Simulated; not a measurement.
# WH, r2SCAN: a self-consistent calculation at fixed positions

Program: an electronic-structure code (development build), plane waves with its own PAW datasets. The cell is a known structure type with other elements put in, at an estimated volume. It was generated, and needn't be a real material.

## Input

Lengths are in Å, energies in eV and positions fractional. Keys for the starting density, mixing and convergence are left out.

```yaml
crystal:
  lattice:
    - [0.0, 2.081608, 2.081608]
    - [2.081608, 0.0, 2.081608]
    - [2.081608, 2.081608, 0.0]
  atoms:
    - { symbol: W, position: [0.0, 0.0, 0.0] }
    - { symbol: H, position: [0.5, 0.5, 0.5] }
kpoints:
  mp_grid: { grid: [7, 7, 7], shift: [0.0, 0.0, 0.0] }
magnetization:
  spin_polarized: false
scf:
  occupations: { method: fermi_dirac }
  lower_state_search: "off"
hamiltonian:
  pseudopotentials: { kind: paw }
  xc: r2scan
basis:
  ecutwfc: 500
```

## Result

- Free energy: -10412.6783 eV per cell, -5206.3392 eV per atom (its zero depends on the PAW datasets)
- Energy extrapolated to zero smearing: -10412.6579 eV per cell
- Valence electrons: 15
- k-points at the start of the run: 20
- Spin: not polarised

Electrons near each atom are the smooth valence density's integral over a sphere (radii in Å: W 1.40, H 0.66). The spheres may overlap, only waves up to 11 Å⁻¹ are summed, and the values aren't ionic charges.

| Atom | Electrons |
|---|---|
| W 1 | 12.62 |
| H 2 | 0.70 |

Long-wave Fourier components of the smooth valence density, as the integral over the cell of the density times exp(-iG·r), in electrons:

| h k l | d, Å | Re | Im |
|---|---|---|---|
| 0 0 1 | 2.404 | 4.93 | 0.00 |
| 0 1 0 | 2.404 | 4.93 | 0.00 |
| 1 0 0 | 2.404 | 4.93 | 0.00 |
| 1 1 1 | 2.404 | 4.93 | 0.00 |
| 0 1 1 | 2.082 | 4.57 | 0.00 |
| 1 0 1 | 2.082 | 4.57 | 0.00 |
| 1 1 0 | 2.082 | 4.57 | 0.00 |
| 0 1 -1 | 1.472 | 1.98 | 0.00 |
| 1 0 -1 | 1.472 | 1.98 | 0.00 |
| 1 1 2 | 1.472 | 1.98 | 0.00 |
| 1 2 1 | 1.472 | 1.98 | 0.00 |
| 1 -1 0 | 1.472 | 1.98 | 0.00 |
| 2 1 1 | 1.472 | 1.98 | 0.00 |
| 0 1 2 | 1.255 | 0.65 | 0.00 |

This state isn't known to be the ground state.
